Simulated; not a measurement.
# Cl2Ni2O4, PBE with spin-orbit coupling: a self-consistent calculation at fixed positions

Program: an electronic-structure code (development build), plane waves with its own PAW datasets. The cell is a known structure type with other elements put in, at an estimated volume. It was generated, and needn't be a real material.

## Input

Lengths are in Å, energies in eV and positions fractional. Keys for the starting density, mixing and convergence are left out.

```yaml
crystal:
  lattice:
    - [3.605381, 0.0, 0.0]
    - [1.80269, -7.369822, 0.0]
    - [0.0, 0.0, -4.559746]
  atoms:
    - { symbol: Cl, position: [0.0, 0.0, 0.0] }
    - { symbol: Cl, position: [0.0, 0.0, 0.5] }
    - { symbol: Ni, position: [0.325, 0.35, 0.75], spin: 2, spin_axis: [0.0, 0.0, -1.0] }
    - { symbol: Ni, position: [0.675, 0.65, 0.25], spin: -2, spin_axis: [0.0, 0.0, -1.0] }
    - { symbol: O, position: [0.706, 0.588, 0.75] }
    - { symbol: O, position: [0.294, 0.412, 0.25] }
    - { symbol: O, position: [0.925, 0.15, 0.75] }
    - { symbol: O, position: [0.075, 0.85, 0.25] }
kpoints:
  mp_grid: { grid: [5, 3, 4], shift: [0.0, 0.5, 0.0] }
magnetization:
  noncollinear: true
  spin_orbit: true
scf:
  occupations: { method: gaussian, width: 0.0799 }
hamiltonian:
  pseudopotentials: { kind: paw_fr }
  xc: pbe
basis:
  ecutwfc: 420
```

## Result

- Free energy: -16090.7709 eV per cell, -2011.3464 eV per atom (its zero depends on the PAW datasets)
- Energy extrapolated to zero smearing: -16090.7570 eV per cell
- Valence electrons: 74
- k-points at the start of the run: 45
- Spin: spinor wavefunctions
- Total spin moment of the cell: about (0.0, 0.0, 0.0) μB

Electrons near each atom are the smooth valence density's integral over a sphere (radii in Å: Cl 1.28, Ni 1.38, O 0.95). The spheres may overlap, only waves up to 11 Å⁻¹ are summed, and the values aren't ionic charges. The spin moments are the program's own, under a smooth weight round each atom that overlaps its neighbours', so an atom can show some of a neighbour's spin and they needn't add up to the total.

| Atom | Electrons | Spin moment (x, y, z), μB |
|---|---|---|
| Cl 1 | 7.69 | 0.00, 0.00, 0.00 |
| Cl 2 | 7.69 | 0.00, 0.00, 0.00 |
| Ni 3 | 16.72 | 0.00, 0.00, -1.34 |
| Ni 4 | 16.72 | 0.00, 0.00, 1.34 |
| O 5 | 5.33 | 0.00, 0.00, 0.17 |
| O 6 | 5.33 | 0.00, 0.00, -0.17 |
| O 7 | 6.04 | 0.00, 0.00, -0.07 |
| O 8 | 6.04 | 0.00, 0.00, 0.07 |

Long-wave Fourier components of the smooth valence density, as its integral over the cell times exp(-iG·r), in electrons:

| h k l | d, Å | Re | Im |
|---|---|---|---|
| 0 1 0 | 7.370 | -10.8 | 0.00 |
| 0 1 1 | 3.878 | 26.5 | 0.00 |
| 0 1 -1 | 3.878 | -26.5 | 0.00 |
| 0 2 0 | 3.685 | 1.00 | 0.00 |
| 1 0 0 | 3.502 | 0.89 | 0.00 |
| 1 1 0 | 3.502 | 0.89 | 0.00 |
| 1 2 0 | 2.907 | 40.1 | 0.00 |
| 1 -1 0 | 2.907 | 40.1 | 0.00 |
| 0 2 1 | 2.866 | -9.62 | 0.00 |
| 0 2 -1 | 2.866 | 9.62 | 0.00 |
| 1 0 1 | 2.777 | 11.3 | 0.00 |
| 1 0 -1 | 2.777 | -11.3 | 0.00 |
| 1 1 1 | 2.777 | -11.3 | 0.00 |
| 1 1 -1 | 2.777 | 11.3 | 0.00 |

A later search on this cell and these settings reached a state 1.6 meV per atom lower, so the state above isn't the ground state.
